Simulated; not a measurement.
# Cr2S2, a composed functional: a self-consistent calculation at fixed positions

Program: an electronic-structure code (development build), plane waves with its own PAW datasets. The cell is strained, with displaced atoms. It was generated, and needn't be a real material.

## Input

Lengths are in Å, energies in eV and positions fractional. Keys for the starting density, mixing and convergence are left out.

```yaml
crystal:
  lattice:
    - [3.3422, 0.053567, 0.029953]
    - [-1.62471, 3.003549, -0.033579]
    - [0.049985, -0.035846, 5.769671]
  atoms:
    - { symbol: Cr, position: [0.895965, 0.948873, 0.017781], spin: 3.0 }
    - { symbol: Cr, position: [0.964098, 0.021118, 0.469305], spin: 3.0 }
    - { symbol: S, position: [0.312263, 0.496108, 0.275733] }
    - { symbol: S, position: [0.661391, 0.365219, 0.701649] }
kpoints:
  mp_grid: { grid: [6, 6, 3], shift: [0, 0, 0] }
magnetization:
  spin_polarized: true
scf:
  occupations: { method: fermi_dirac }
hamiltonian:
  pseudopotentials: { kind: paw }
  xc: { preset: r2scan0, exx: 0.353 }
basis:
  ecutwfc: 500
```

## Result

- Free energy: -8573.1842 eV per cell, -2143.2961 eV per atom (its zero depends on the PAW datasets)
- Energy extrapolated to zero smearing: -8573.1842 eV per cell
- Valence electrons: 40
- k-points at the start of the run: 56
- Spin: collinear
- Total spin moment of the cell: about 0.0 μB

Electrons near each atom are the smooth valence density's integral over a sphere (radii in Å: Cr 1.40, S 1.32). The spheres may overlap, only waves up to 11 Å⁻¹ are summed, and the values aren't ionic charges. The spin moments are the program's own, from other spheres that don't overlap.

| Atom | Electrons | Spin moment, μB |
|---|---|---|
| Cr 1 | 13.19 | 3.25 |
| Cr 2 | 14.23 | -2.72 |
| S 3 | 6.22 | -0.01 |
| S 4 | 5.66 | -0.01 |

Long-wave Fourier components of the smooth valence density, as the integral over the cell of the density times exp(-iG·r), in electrons:

| h k l | d, Å | Re | Im |
|---|---|---|---|
| 0 0 1 | 5.769 | -2.14 | -3.88 |
| 0 1 0 | 3.029 | 13.8 | -0.47 |
| 1 0 0 | 2.965 | 14.2 | 7.52 |
| 1 -1 0 | 2.887 | 17.5 | 6.12 |
| 0 0 2 | 2.884 | 12.9 | 0.75 |
| 0 1 -1 | 2.696 | -1.11 | 6.25 |
| 0 1 1 | 2.668 | 1.98 | 2.54 |
| 1 0 1 | 2.647 | -3.77 | 0.42 |
| 1 0 -1 | 2.627 | 1.56 | 5.77 |
| 1 -1 1 | 2.604 | 4.69 | -3.79 |
| 1 -1 -1 | 2.560 | -4.18 | 3.86 |
| 0 1 -2 | 2.102 | 14.1 | 0.73 |
| 1 0 2 | 2.078 | 13.6 | 7.34 |
| 0 1 2 | 2.076 | 14.8 | 3.05 |

This state isn't known to be the ground state. A hybrid can settle in a wrong state on a partly filled d or f shell, so these values are doubtful.
